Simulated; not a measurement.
# Ni2SrNb, a composed functional: a self-consistent calculation at fixed positions

Program: an electronic-structure code (development build), plane waves with its own PAW datasets. The cell is a known structure type with other elements put in, then strained and with its atoms displaced. It was generated, and needn't be a real material.

## Input

Lengths are in Å, energies in eV and positions fractional. Keys for the starting density, mixing and convergence are left out.

```yaml
crystal:
  lattice:
    - [-0.015116, 3.232183, 3.267057]
    - [3.271579, -0.008454, 3.260395]
    - [3.26636, 3.220301, -0.003235]
  atoms:
    - { symbol: Ni, position: [0.246626, 0.242092, 0.264609] }
    - { symbol: Ni, position: [0.7419, 0.756086, 0.755031] }
    - { symbol: Sr, position: [0.004415, 0.985267, 0.004771] }
    - { symbol: Nb, position: [0.509585, 0.488484, 0.509217] }
kpoints:
  mp_grid: { grid: [3, 3, 3], shift: [0, 0, 0] }
magnetization:
  spin_polarized: false
scf:
  occupations: { method: fermi_dirac, width: 0.0482 }
hamiltonian:
  pseudopotentials: { kind: paw }
  xc:
    exchange: pbe
    correlation: pbe
    exx: [{ coeff: 0.154, omega: 1.014 }, { coeff: 0.045 }]
basis:
  ecutwfc: 420
```

## Result

The hybrid ran on the mesh above. Its free energy and density were then corrected to a 5×5×5 mesh, by adding the change that a PBE run showed between the two meshes.

- Free energy: -19774.0748 eV per cell, -4943.5187 eV per atom (its zero depends on the PAW datasets)
- Valence electrons: 59
- k-points at the start of the run: 14
- Spin: not polarised

Electrons near each atom are the smooth valence density's integral over a sphere (radii in Å: Ni 1.38, Sr 1.40, Nb 1.40). The spheres may overlap, only waves up to 11 Å⁻¹ are summed, and the values aren't ionic charges.

| Atom | Electrons |
|---|---|
| Ni 1 | 17.57 |
| Ni 2 | 17.57 |
| Sr 3 | 8.41 |
| Nb 4 | 11.16 |

Long-wave Fourier components of the smooth valence density, as its integral over the cell times exp(-iG·r), in electrons:

| h k l | d, Å | Re | Im |
|---|---|---|---|
| 1 0 0 | 3.774 | -2.85 | 0.33 |
| 0 1 0 | 3.764 | -1.10 | -0.06 |
| 0 0 1 | 3.756 | -3.30 | 0.36 |
| 1 1 1 | 3.751 | -2.37 | 0.58 |
| 0 1 1 | 3.276 | -15.9 | 2.03 |
| 1 1 0 | 3.265 | -15.9 | -0.77 |
| 1 0 1 | 3.230 | -16.0 | -0.44 |
| 1 0 -1 | 2.316 | 31.2 | 2.29 |
| 1 2 1 | 2.309 | 31.2 | 0.19 |
| 1 -1 0 | 2.308 | 31.1 | -0.29 |
| 2 1 1 | 2.298 | 31.1 | -0.10 |
| 0 1 -1 | 2.295 | 30.9 | 2.55 |
| 1 1 2 | 2.293 | 31.0 | -2.37 |
| 1 -1 -1 | 1.978 | -0.76 | 0.12 |

This state isn't known to be the ground state.
